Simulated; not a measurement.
# Cs2Fe4S6, LDA with spin-orbit coupling: a self-consistent calculation at fixed positions

Program: an electronic-structure code (development build), plane waves with its own PAW datasets. The cell matches entry 9013450 of the Crystallography Open Database, at 0.980 times its volume per atom.

## Input

Lengths are in Å, energies in eV and positions fractional. Keys for the starting density, mixing and convergence are left out.

```yaml
crystal:
  lattice:
    - [4.726852, 5.751393, 0.0]
    - [4.726852, -5.751393, 0.0]
    - [0.0, 0.0, -5.444225]
  atoms:
    - { symbol: Cs, position: [0.6684, 0.3316, 0.75] }
    - { symbol: Cs, position: [0.3316, 0.6684, 0.25] }
    - { symbol: Fe, position: [0.8582, 0.8582, 0.0] }
    - { symbol: Fe, position: [0.1418, 0.1418, 0.5] }
    - { symbol: Fe, position: [0.1418, 0.1418, 0.0] }
    - { symbol: Fe, position: [0.8582, 0.8582, 0.5] }
    - { symbol: S, position: [0.1155, 0.8845, 0.75] }
    - { symbol: S, position: [0.8845, 0.1155, 0.25] }
    - { symbol: S, position: [0.6234, 0.837, 0.75] }
    - { symbol: S, position: [0.3766, 0.163, 0.25] }
    - { symbol: S, position: [0.837, 0.6234, 0.25] }
    - { symbol: S, position: [0.163, 0.3766, 0.75] }
kpoints:
  mp_grid: { grid: [3, 3, 4], shift: [0.5, 0.5, 0.0] }
magnetization:
  noncollinear: true
  spin_orbit: true
scf:
  occupations: { method: methfessel_paxton, width: 0.1264 }
hamiltonian:
  pseudopotentials: { kind: paw_fr }
  xc: lda
basis:
  ecutwfc: 420
```

## Result

- Free energy: -33923.4944 eV per cell, -2826.9579 eV per atom (its zero depends on the PAW datasets)
- Energy extrapolated to zero smearing: -33923.4961 eV per cell
- Valence electrons: 118
- k-points at the start of the run: 12
- Spin: spinor wavefunctions, with every site's spin moment under 0.01 μB

Electrons near each atom are the smooth valence density's integral over a sphere (radii in Å: Cs 1.40, Fe 1.40, S 1.32). The spheres may overlap, only waves up to 11 Å⁻¹ are summed, and the values aren't ionic charges.

| Atom | Electrons |
|---|---|
| Cs 1 | 6.67 |
| Cs 2 | 6.67 |
| Fe 3 | 16.03 |
| Fe 4 | 16.03 |
| Fe 5 | 16.03 |
| Fe 6 | 16.03 |
| S 7 | 5.36 |
| S 8 | 5.36 |
| S 9 | 5.33 |
| S 10 | 5.33 |
| S 11 | 5.33 |
| S 12 | 5.33 |

Long-wave Fourier components of the smooth valence density, as its integral over the cell times exp(-iG·r), in electrons:

| h k l | d, Å | Re | Im |
|---|---|---|---|
| 0 1 0 | 7.304 | 36.3 | 0.00 |
| 1 0 0 | 7.304 | 36.3 | 0.00 |
| 1 -1 0 | 5.751 | 56.5 | 0.00 |
| 1 1 0 | 4.727 | -8.81 | 0.00 |
| 0 1 1 | 4.365 | 2.38 | 0.00 |
| 0 1 -1 | 4.365 | -2.38 | 0.00 |
| 1 0 1 | 4.365 | -2.38 | 0.00 |
| 1 0 -1 | 4.365 | 2.38 | 0.00 |
| 1 -1 1 | 3.954 | 0.65 | 0.00 |
| 1 -1 -1 | 3.954 | -0.65 | 0.00 |
| 0 2 0 | 3.652 | -17.1 | 0.00 |
| 2 0 0 | 3.652 | -17.1 | 0.00 |
| 1 -2 0 | 3.553 | 36.1 | 0.00 |
| 2 -1 0 | 3.553 | 36.1 | 0.00 |

A later search on this cell and these settings reached a lower state, so the state above isn't the ground state.
